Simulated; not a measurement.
# Be8, r2SCAN: a self-consistent calculation at fixed positions

Program: an electronic-structure code (development build), plane waves with its own PAW datasets. The cell is a known structure type with other elements put in, at an estimated volume, with no exact symmetry. It was generated, and needn't be a real material.

## Input

Lengths are in Å, energies in eV and positions fractional. Keys for the starting density, mixing and convergence are left out.

```yaml
crystal:
  lattice:
    - [2.25456069, -0.07968623, -3.58207371]
    - [-2.32768556, 4.0662967, 0.04110021]
    - [2.36156858, 0.05703018, 3.64984581]
  atoms:
    - { symbol: Be, position: [0.020981, 0.3404, 0.270342] }
    - { symbol: Be, position: [0.061714, 0.85268, 0.312539] }
    - { symbol: Be, position: [0.555231, 0.338141, 0.808984] }
    - { symbol: Be, position: [0.589129, 0.87278, 0.811387] }
    - { symbol: Be, position: [0.447677, 0.173627, 0.215262] }
    - { symbol: Be, position: [0.450439, 0.667062, 0.217999] }
    - { symbol: Be, position: [0.925367, 0.128435, 0.691118] }
    - { symbol: Be, position: [0.968456, 0.667663, 0.703658] }
kpoints:
  mp_grid: { grid: [5, 5, 5], shift: [0.0, 0.5, 0.0] }
magnetization:
  spin_polarized: false
scf:
  occupations: { method: fermi_dirac, width: 0.0484 }
  lower_state_search: "off"
hamiltonian:
  pseudopotentials: { kind: paw }
  xc: r2scan
basis:
  ecutwfc: 500
```

## Result

- Free energy: -746.0003 eV per cell, -93.2500 eV per atom (its zero depends on the PAW datasets)
- Energy extrapolated to zero smearing: -745.9983 eV per cell
- Valence electrons: 16
- k-points at the start of the run: 63
- Spin: not polarised

Electrons near each atom are the smooth valence density's integral over a sphere (radii in Å: Be 1.31). The spheres may overlap, only waves up to 11 Å⁻¹ are summed, and the values aren't ionic charges.

| Atom | Electrons |
|---|---|
| Be 1 | 2.29 |
| Be 2 | 2.28 |
| Be 3 | 2.21 |
| Be 4 | 2.33 |
| Be 5 | 2.25 |
| Be 6 | 2.23 |
| Be 7 | 2.35 |
| Be 8 | 2.21 |

Long-wave Fourier components of the smooth valence density, as its integral over the cell times exp(-iG·r), in electrons:

| h k l | d, Å | Re | Im |
|---|---|---|---|
| 0 1 0 | 4.053 | 0.46 | -0.06 |
| 1 0 -1 | 3.613 | 0.38 | 0.01 |
| 0 0 1 | 3.562 | -0.01 | -0.11 |
| 0 1 -1 | 3.530 | -0.05 | -0.58 |
| 1 -1 0 | 3.508 | -0.13 | -0.04 |
| 1 0 0 | 3.430 | 0.10 | 0.36 |
| 1 -1 -1 | 2.749 | -0.03 | 0.04 |
| 1 1 -1 | 2.648 | 0.28 | 0.02 |
| 1 -1 1 | 2.307 | -0.08 | 0.08 |
| 0 1 1 | 2.241 | -0.07 | 0.02 |
| 1 -2 0 | 2.240 | 0.10 | 0.03 |
| 0 2 -1 | 2.217 | -0.06 | -0.09 |
| 1 1 0 | 2.180 | 0.07 | 0.13 |
| 1 0 -2 | 2.104 | 0.01 | 0.07 |

This state isn't known to be the ground state.
